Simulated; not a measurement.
# Rh8B4H, PBE: a self-consistent calculation at fixed positions

Program: an electronic-structure code (development build), plane waves with its own PAW datasets. The cell is a crystal's, with a point defect. It was generated, and needn't be a real material.

## Input

Lengths are in Å, energies in eV and positions fractional. Keys for the starting density, mixing and convergence are left out.

```yaml
crystal:
  lattice:
    - [5.234981, 0.135366, 0.166058]
    - [0.099401, 4.005842, 0.001609]
    - [0.227947, 0.003007, 7.671042]
  atoms:
    - { symbol: Rh, position: [0.177577, 0.241662, 0.578501] }
    - { symbol: Rh, position: [0.347696, 0.752113, 0.084658] }
    - { symbol: Rh, position: [0.651926, 0.253035, 0.933272] }
    - { symbol: Rh, position: [0.824387, 0.73061, 0.425018] }
    - { symbol: Rh, position: [0.031134, 0.266961, 0.208035] }
    - { symbol: Rh, position: [0.492692, 0.74748, 0.712139] }
    - { symbol: Rh, position: [0.513216, 0.243039, 0.312057] }
    - { symbol: Rh, position: [0.967587, 0.765256, 0.815038] }
    - { symbol: B, position: [0.720127, 0.230707, 0.595922] }
    - { symbol: B, position: [0.774113, 0.751922, 0.091768] }
    - { symbol: B, position: [0.210786, 0.273951, 0.904854] }
    - { symbol: B, position: [0.279935, 0.743339, 0.400377] }
    - { symbol: H, position: [0.961154, 0.255381, 0.844441] }
kpoints:
  mp_grid: { grid: [4, 5, 3], shift: [0.5, 0.0, 0.0] }
magnetization:
  spin_polarized: false
scf:
  occupations: { method: fermi_dirac }
  lower_state_search: "off"
hamiltonian:
  pseudopotentials: { kind: paw }
  xc: pbe
basis:
  ecutwfc: 420
```

## Result

- Free energy: -51860.1332 eV per cell, -3989.2410 eV per atom (its zero depends on the PAW datasets)
- Energy extrapolated to zero smearing: -51859.9668 eV per cell
- Valence electrons: 149
- k-points at the start of the run: 30
- Spin: not polarised

Electrons near each atom are the smooth valence density's integral over a sphere (radii in Å: Rh 1.40, B 1.15, H 0.66). The spheres may overlap, only waves up to 11 Å⁻¹ are summed, and the values aren't ionic charges.

| Atom | Electrons |
|---|---|
| Rh 1 | 16.17 |
| Rh 2 | 16.24 |
| Rh 3 | 16.39 |
| Rh 4 | 16.18 |
| Rh 5 | 16.16 |
| Rh 6 | 16.16 |
| Rh 7 | 16.22 |
| Rh 8 | 16.29 |
| B 9 | 2.41 |
| B 10 | 2.48 |
| B 11 | 2.57 |
| B 12 | 2.43 |
| H 13 | 0.73 |

Long-wave Fourier components of the smooth valence density, as its integral over the cell times exp(-iG·r), in electrons:

| h k l | d, Å | Re | Im |
|---|---|---|---|
| 0 0 1 | 7.660 | 1.31 | -0.54 |
| 1 0 0 | 5.223 | -3.47 | 0.80 |
| 1 0 1 | 4.444 | -8.39 | 0.98 |
| 1 0 -1 | 4.197 | -3.23 | 0.53 |
| 0 1 0 | 4.002 | -0.90 | -0.73 |
| 0 0 2 | 3.830 | -8.41 | 4.70 |
| 0 1 -1 | 3.549 | 19.4 | -0.05 |
| 0 1 1 | 3.545 | -18.7 | 4.78 |
| 1 1 0 | 3.257 | -5.48 | -1.80 |
| 1 0 2 | 3.183 | -31.0 | 3.46 |
| 1 -1 0 | 3.102 | 3.63 | -0.42 |
| 1 1 1 | 3.038 | 26.6 | 2.68 |
| 1 0 -2 | 3.002 | 27.8 | 0.90 |
| 1 1 -1 | 2.958 | 27.3 | -0.61 |

This state isn't known to be the ground state.
